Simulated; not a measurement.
# Lu2H4W, PBE: a self-consistent calculation at fixed positions

Program: an electronic-structure code (development build), plane waves with its own PAW datasets. The cell is a crystal's, with a point defect. It was generated, and needn't be a real material.

## Input

Lengths are in Å, energies in eV and positions fractional. Keys for the starting density, mixing and convergence are left out.

```yaml
crystal:
  lattice:
    - [-5.516116, 2.715506, 2.774028]
    - [2.743977, 0.015624, 2.730241]
    - [2.744724, 2.673961, 0.014877]
  atoms:
    - { symbol: Lu, position: [0.997317, 0.013212, 0.954333] }
    - { symbol: Lu, position: [0.496278, 0.516383, 0.492835] }
    - { symbol: H, position: [0.149402, 0.419868, 0.359525] }
    - { symbol: H, position: [0.619631, 0.840914, 0.862041] }
    - { symbol: H, position: [0.364709, 0.091132, 0.119565] }
    - { symbol: H, position: [0.854905, 0.667455, 0.590206] }
    - { symbol: W, position: [0.277937, 0.786851, 0.838312] }
kpoints:
  mp_grid: { grid: [3, 6, 6], shift: [0.0, 0.0, 0.5] }
magnetization:
  spin_polarized: false
scf:
  occupations: { method: fermi_dirac }
  lower_state_search: "off"
hamiltonian:
  pseudopotentials: { kind: paw }
  xc: pbe
basis:
  ecutwfc: 420
```

## Result

- Free energy: -39909.8382 eV per cell, -5701.4055 eV per atom (its zero depends on the PAW datasets)
- Energy extrapolated to zero smearing: -39909.7789 eV per cell
- Valence electrons: 68
- k-points at the start of the run: 54
- Spin: not polarised

Electrons near each atom are the smooth valence density's integral over a sphere (radii in Å: Lu 1.40, H 0.66, W 1.40). The spheres may overlap, only waves up to 11 Å⁻¹ are summed, and the values aren't ionic charges.

| Atom | Electrons |
|---|---|
| Lu 1 | 23.10 |
| Lu 2 | 23.47 |
| H 3 | 0.64 |
| H 4 | 0.63 |
| H 5 | 0.68 |
| H 6 | 0.63 |
| W 7 | 13.02 |

Long-wave Fourier components of the smooth valence density, as its integral over the cell times exp(-iG·r), in electrons:

| h k l | d, Å | Re | Im |
|---|---|---|---|
| 1 0 0 | 6.343 | -2.31 | -12.1 |
| 1 -1 -1 | 3.304 | -5.28 | 1.53 |
| 0 1 0 | 3.278 | 1.92 | 8.91 |
| 0 0 1 | 3.229 | 3.53 | 11.0 |
| 2 0 0 | 3.171 | 27.6 | 4.14 |
| 0 1 1 | 3.150 | 29.6 | 8.10 |
| 1 0 -1 | 3.127 | 27.6 | -8.07 |
| 1 -1 0 | 3.126 | 27.5 | 3.54 |
| 2 -1 -1 | 2.751 | 35.9 | 1.97 |
| 1 1 0 | 2.737 | 36.2 | -5.02 |
| 1 0 1 | 2.680 | 33.6 | 1.22 |
| 2 0 -1 | 2.513 | -1.61 | 1.58 |
| 1 1 1 | 2.503 | 4.67 | 6.65 |
| 2 -1 0 | 2.490 | 0.91 | 5.45 |

This state isn't known to be the ground state.
